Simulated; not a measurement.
# SiSe2Hf2, r2SCAN: a self-consistent calculation at fixed positions

Program: an electronic-structure code (development build), plane waves with its own PAW datasets. The cell is a crystal's, with a point defect. It was generated, and needn't be a real material.

## Input

Lengths are in Å, energies in eV and positions fractional. Keys for the starting density, mixing and convergence are left out.

```yaml
crystal:
  lattice:
    - [3.605813, 0.066449, 0.006954]
    - [0.066449, 3.532631, 0.010218]
    - [0.016008, 0.023523, 8.182921]
  atoms:
    - { symbol: Si, position: [0.951389, 0.99649, 0.045694] }
    - { symbol: Se, position: [0.951826, 0.51997, 0.647276] }
    - { symbol: Se, position: [0.46468, 0.045741, 0.345408] }
    - { symbol: Hf, position: [0.973495, 0.488946, 0.241805] }
    - { symbol: Hf, position: [0.448243, 0.000278, 0.796187] }
kpoints:
  mp_grid: { grid: [5, 5, 3], shift: [0.5, 0.5, 0.0] }
magnetization:
  spin_polarized: false
scf:
  occupations: { method: gaussian, width: 0.0208 }
  lower_state_search: "off"
hamiltonian:
  pseudopotentials: { kind: paw }
  xc: r2scan
basis:
  ecutwfc: 500
```

## Result

- Free energy: -43063.9802 eV per cell, -8612.7960 eV per atom (its zero depends on the PAW datasets)
- Energy extrapolated to zero smearing: -43063.9797 eV per cell
- Valence electrons: 88
- k-points at the start of the run: 38
- Spin: not polarised

Electrons near each atom are the smooth valence density's integral over a sphere (radii in Å: Si 1.40, Se 1.40, Hf 1.40). The spheres may overlap, only waves up to 11 Å⁻¹ are summed, and the values aren't ionic charges.

| Atom | Electrons |
|---|---|
| Si 1 | 3.76 |
| Se 2 | 15.15 |
| Se 3 | 15.35 |
| Hf 4 | 24.36 |
| Hf 5 | 23.81 |

Long-wave Fourier components of the smooth valence density, as its integral over the cell times exp(-iG·r), in electrons:

| h k l | d, Å | Re | Im |
|---|---|---|---|
| 0 0 1 | 8.183 | -6.01 | -2.40 |
| 0 0 2 | 4.091 | -43.8 | 7.51 |
| 1 0 0 | 3.604 | 2.43 | -1.44 |
| 0 1 0 | 3.531 | 1.36 | -3.26 |
| 1 0 1 | 3.303 | 1.03 | -18.8 |
| 1 0 -1 | 3.294 | -6.81 | 15.3 |
| 0 1 1 | 3.248 | 1.12 | 18.0 |
| 0 1 -1 | 3.235 | 11.3 | -16.1 |
| 0 0 3 | 2.728 | 5.16 | 6.29 |
| 1 0 2 | 2.709 | 6.59 | -27.3 |
| 1 0 -2 | 2.699 | -9.89 | 30.8 |
| 0 1 2 | 2.681 | 6.19 | 30.6 |
| 0 1 -2 | 2.666 | -1.47 | -26.8 |
| 1 1 0 | 2.570 | -48.5 | -9.45 |

This state isn't known to be the ground state.
